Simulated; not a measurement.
# F6FeNb, PBE +U: a self-consistent calculation at fixed positions

Program: an electronic-structure code (development build), plane waves with its own PAW datasets. The cell is strained, with displaced atoms. It was generated, and needn't be a real material.

## Input

Lengths are in Å, energies in eV and positions fractional. Keys for the starting density, mixing and convergence are left out.

```yaml
crystal:
  lattice:
    - [2.663785, 4.600847, 0.003462]
    - [-2.679438, 4.609884, 0.008211]
    - [0.001067, -3.064352, 4.655566]
  atoms:
    - { symbol: F, position: [0.366609, 0.147397, 0.253272] }
    - { symbol: F, position: [0.738179, 0.347806, 0.250738] }
    - { symbol: F, position: [0.151534, 0.740048, 0.277541] }
    - { symbol: F, position: [0.654215, 0.842244, 0.733858] }
    - { symbol: F, position: [0.240067, 0.684354, 0.747259] }
    - { symbol: F, position: [0.855574, 0.254249, 0.730619] }
    - { symbol: Fe, position: [0.999736, 0.004252, 0.985454], spin: 4.0 }
    - { symbol: Nb, position: [0.499694, 0.479374, 0.498558], spin: -1.0 }
kpoints:
  mp_grid: { grid: [4, 4, 4], shift: [0.0, 0.0, 0.0] }
magnetization:
  spin_polarized: true
scf:
  occupations: { method: fermi_dirac }
hamiltonian:
  pseudopotentials: { kind: paw }
  xc: pbe
  hubbard:
    sites: [{ species: Fe, l: d, u_eff: 6.64 }]
    projectors: all-electron-ortho-atomic
basis:
  ecutwfc: 420
```

## Result

- Free energy: -13885.5666 eV per cell, -1735.6958 eV per atom (its zero depends on the PAW datasets)
- Energy extrapolated to zero smearing: -13885.4974 eV per cell
- Valence electrons: 71
- k-points at the start of the run: 36
- Spin: collinear
- Total spin moment of the cell: about 3.0 μB

Electrons near each atom are the smooth valence density's integral over a sphere (radii in Å: F 0.96, Fe 1.40, Nb 1.40). The spheres may overlap, only waves up to 11 Å⁻¹ are summed, and the values aren't ionic charges. The spin moments are the program's own, from other spheres that don't overlap.

| Atom | Electrons | Spin moment, μB |
|---|---|---|
| F 1 | 6.79 | -0.01 |
| F 2 | 6.76 | 0.00 |
| F 3 | 6.74 | 0.01 |
| F 4 | 6.74 | 0.01 |
| F 5 | 6.80 | 0.01 |
| F 6 | 6.79 | 0.01 |
| Fe 7 | 15.46 | 3.35 |
| Nb 8 | 12.12 | -0.42 |

Eigenvalues of the Hubbard occupation matrices (spin up; spin down):

- Fe 7 3d: 0.99 0.99 1.00 1.00 1.00; 0.03 0.03 0.06 0.08 0.99

Long-wave Fourier components of the smooth valence density, as its integral over the cell times exp(-iG·r), in electrons:

| h k l | d, Å | Re | Im |
|---|---|---|---|
| 0 0 1 | 4.659 | 1.22 | 1.16 |
| 0 1 0 | 4.398 | 4.75 | -0.58 |
| 1 0 0 | 4.382 | 3.80 | 0.37 |
| 1 1 -1 | 4.371 | 0.92 | -2.96 |
| 0 1 -1 | 3.854 | 28.8 | -2.27 |
| 1 0 -1 | 3.852 | 27.1 | -2.94 |
| 1 1 0 | 3.850 | 28.5 | 0.79 |
| 0 1 1 | 2.793 | 9.40 | 1.72 |
| 1 0 1 | 2.786 | 10.3 | 2.49 |
| 1 1 -2 | 2.780 | 12.0 | -2.60 |
| 1 -1 0 | 2.672 | 2.13 | -1.90 |
| 1 2 -1 | 2.666 | 6.58 | -0.69 |
| 2 1 -1 | 2.658 | 0.24 | 0.36 |
| 1 1 1 | 2.393 | 5.94 | -0.08 |

This state isn't known to be the ground state.
